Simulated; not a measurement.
# Cr2F6, PBE with spin-orbit coupling: a self-consistent calculation at fixed positions

Program: an electronic-structure code (development build), plane waves with its own PAW datasets. The cell is a known structure type with other elements put in, at an estimated volume. It was generated, and needn't be a real material.

## Input

Lengths are in Å, energies in eV and positions fractional. Keys for the starting density, mixing and convergence are left out.

```yaml
crystal:
  lattice:
    - [2.284845, -1.619551, -4.11278]
    - [0.0, 2.800625, -4.11278]
    - [3.133126, 1.619551, 4.11278]
  atoms:
    - { symbol: Cr, position: [0.0, 0.0, 0.0], spin: 3, spin_axis: [0.45919, -0.32549, -0.82656] }
    - { symbol: Cr, position: [0.5, 0.5, 0.5], spin: 3, spin_axis: [0.45919, -0.32549, -0.82656] }
    - { symbol: F, position: [0.9, 0.6, 0.75] }
    - { symbol: F, position: [0.25, 0.9, 0.75] }
    - { symbol: F, position: [0.6, 0.25, 0.75] }
    - { symbol: F, position: [0.1, 0.4, 0.25] }
    - { symbol: F, position: [0.75, 0.1, 0.25] }
    - { symbol: F, position: [0.4, 0.75, 0.25] }
kpoints:
  mp_grid: { grid: [5, 5, 4], shift: [0.5, 0.5, 0.5] }
magnetization:
  noncollinear: true
  spin_orbit: true
scf:
  occupations: { method: fermi_dirac, width: 0.0263 }
hamiltonian:
  pseudopotentials: { kind: paw_fr }
  xc: pbe
basis:
  ecutwfc: 420
```

## Result

- Free energy: -11610.1645 eV per cell, -1451.2706 eV per atom (its zero depends on the PAW datasets)
- Energy extrapolated to zero smearing: -11610.1645 eV per cell
- Valence electrons: 70
- k-points at the start of the run: 50
- Spin: spinor wavefunctions
- Total spin moment of the cell: about (2.8, -1.9, -5.0) μB

Electrons near each atom are the smooth valence density's integral over a sphere (radii in Å: Cr 1.40, F 0.96). The spheres may overlap, only waves up to 11 Å⁻¹ are summed, and the values aren't ionic charges. The spin moments are the program's own, under a smooth weight round each atom that overlaps its neighbours', so an atom can show some of a neighbour's spin and they needn't add up to the total.

| Atom | Electrons | Spin moment (x, y, z), μB |
|---|---|---|
| Cr 1 | 13.59 | 1.17, -0.74, -2.24 |
| Cr 2 | 13.59 | 1.24, -0.97, -2.11 |
| F 3 | 6.70 | 0.12, -0.09, -0.21 |
| F 4 | 6.70 | 0.12, -0.09, -0.21 |
| F 5 | 6.70 | 0.12, -0.09, -0.21 |
| F 6 | 6.70 | 0.12, -0.09, -0.21 |
| F 7 | 6.70 | 0.12, -0.09, -0.21 |
| F 8 | 6.70 | 0.12, -0.09, -0.21 |

Long-wave Fourier components of the smooth valence density, as its integral over the cell times exp(-iG·r), in electrons:

| h k l | d, Å | Re | Im |
|---|---|---|---|
| 0 1 -1 | 3.654 | 22.4 | 0.00 |
| 1 1 0 | 3.654 | 22.4 | 0.00 |
| 1 0 -1 | 3.654 | 22.4 | 0.00 |
| 0 1 1 | 2.691 | 15.3 | 0.00 |
| 1 0 1 | 2.691 | 15.3 | 0.00 |
| 1 1 -2 | 2.691 | 15.3 | 0.00 |
| 1 -1 0 | 2.488 | 1.82 | 0.00 |
| 1 2 -1 | 2.488 | 1.82 | 0.00 |
| 2 1 -1 | 2.488 | 1.82 | 0.00 |
| 0 0 2 | 2.297 | -12.1 | 0.00 |
| 1 2 0 | 2.188 | 22.4 | 0.00 |
| 1 -1 -1 | 2.188 | -22.4 | 0.00 |
| 1 -1 1 | 2.188 | 22.4 | 0.00 |
| 1 2 -2 | 2.188 | -22.4 | 0.00 |

This state isn't known to be the ground state.
